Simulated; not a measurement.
# F6VHf, PBE: a self-consistent calculation at fixed positions

Program: an electronic-structure code (development build), plane waves with its own PAW datasets. The cell is strained, with displaced atoms. It was generated, and needn't be a real material.

## Input

Lengths are in Å, energies in eV and positions fractional. Keys for the starting density, mixing and convergence are left out.

```yaml
crystal:
  lattice:
    - [-0.04453, 3.922915, 3.852028]
    - [3.909979, -0.052152, 3.859649]
    - [3.948814, 3.969372, -0.090987]
  atoms:
    - { symbol: F, position: [0.235114, 0.245053, 0.760788] }
    - { symbol: F, position: [0.746159, 0.736776, 0.257996] }
    - { symbol: F, position: [0.758272, 0.248629, 0.241089] }
    - { symbol: F, position: [0.235022, 0.774679, 0.753136] }
    - { symbol: F, position: [0.241705, 0.759867, 0.242836] }
    - { symbol: F, position: [0.748174, 0.247634, 0.750738] }
    - { symbol: V, position: [0.482923, 0.504318, 0.498827] }
    - { symbol: Hf, position: [0.994914, 0.010601, 0.9944] }
kpoints:
  mp_grid: { grid: [4, 4, 4], shift: [0.5, 0.5, 0.0] }
magnetization:
  spin_polarized: false
scf:
  occupations: { method: fermi_dirac, width: 0.0485 }
  lower_state_search: "off"
hamiltonian:
  pseudopotentials: { kind: paw }
  xc: pbe
basis:
  ecutwfc: 420
```

## Result

- Free energy: -23491.0805 eV per cell, -2936.3851 eV per atom (its zero depends on the PAW datasets)
- Energy extrapolated to zero smearing: -23491.0191 eV per cell
- Valence electrons: 81
- k-points at the start of the run: 32
- Spin: not polarised

Electrons near each atom are the smooth valence density's integral over a sphere (radii in Å: F 0.96, V 1.40, Hf 1.40). The spheres may overlap, only waves up to 11 Å⁻¹ are summed, and the values aren't ionic charges.

| Atom | Electrons |
|---|---|
| F 1 | 6.86 |
| F 2 | 6.78 |
| F 3 | 6.81 |
| F 4 | 6.82 |
| F 5 | 6.79 |
| F 6 | 6.79 |
| V 7 | 12.60 |
| Hf 8 | 25.19 |

Long-wave Fourier components of the smooth valence density, as its integral over the cell times exp(-iG·r), in electrons:

| h k l | d, Å | Re | Im |
|---|---|---|---|
| 0 0 1 | 4.619 | 11.7 | 0.64 |
| 0 1 0 | 4.558 | 11.9 | -1.20 |
| 1 0 0 | 4.547 | 12.5 | -0.34 |
| 1 1 1 | 4.478 | 11.5 | -0.87 |
| 1 0 1 | 3.971 | 41.9 | 2.29 |
| 0 1 1 | 3.951 | 42.0 | -0.21 |
| 1 1 0 | 3.900 | 41.7 | -1.88 |
| 0 1 -1 | 2.818 | 14.0 | -3.72 |
| 1 0 -1 | 2.805 | 14.1 | -0.41 |
| 1 -1 0 | 2.804 | 14.0 | 1.16 |
| 1 1 2 | 2.798 | 14.0 | 0.99 |
| 2 1 1 | 2.748 | 13.7 | 0.09 |
| 1 2 1 | 2.746 | 13.9 | -0.64 |
| 1 0 2 | 2.410 | 6.92 | 0.61 |

This state isn't known to be the ground state.
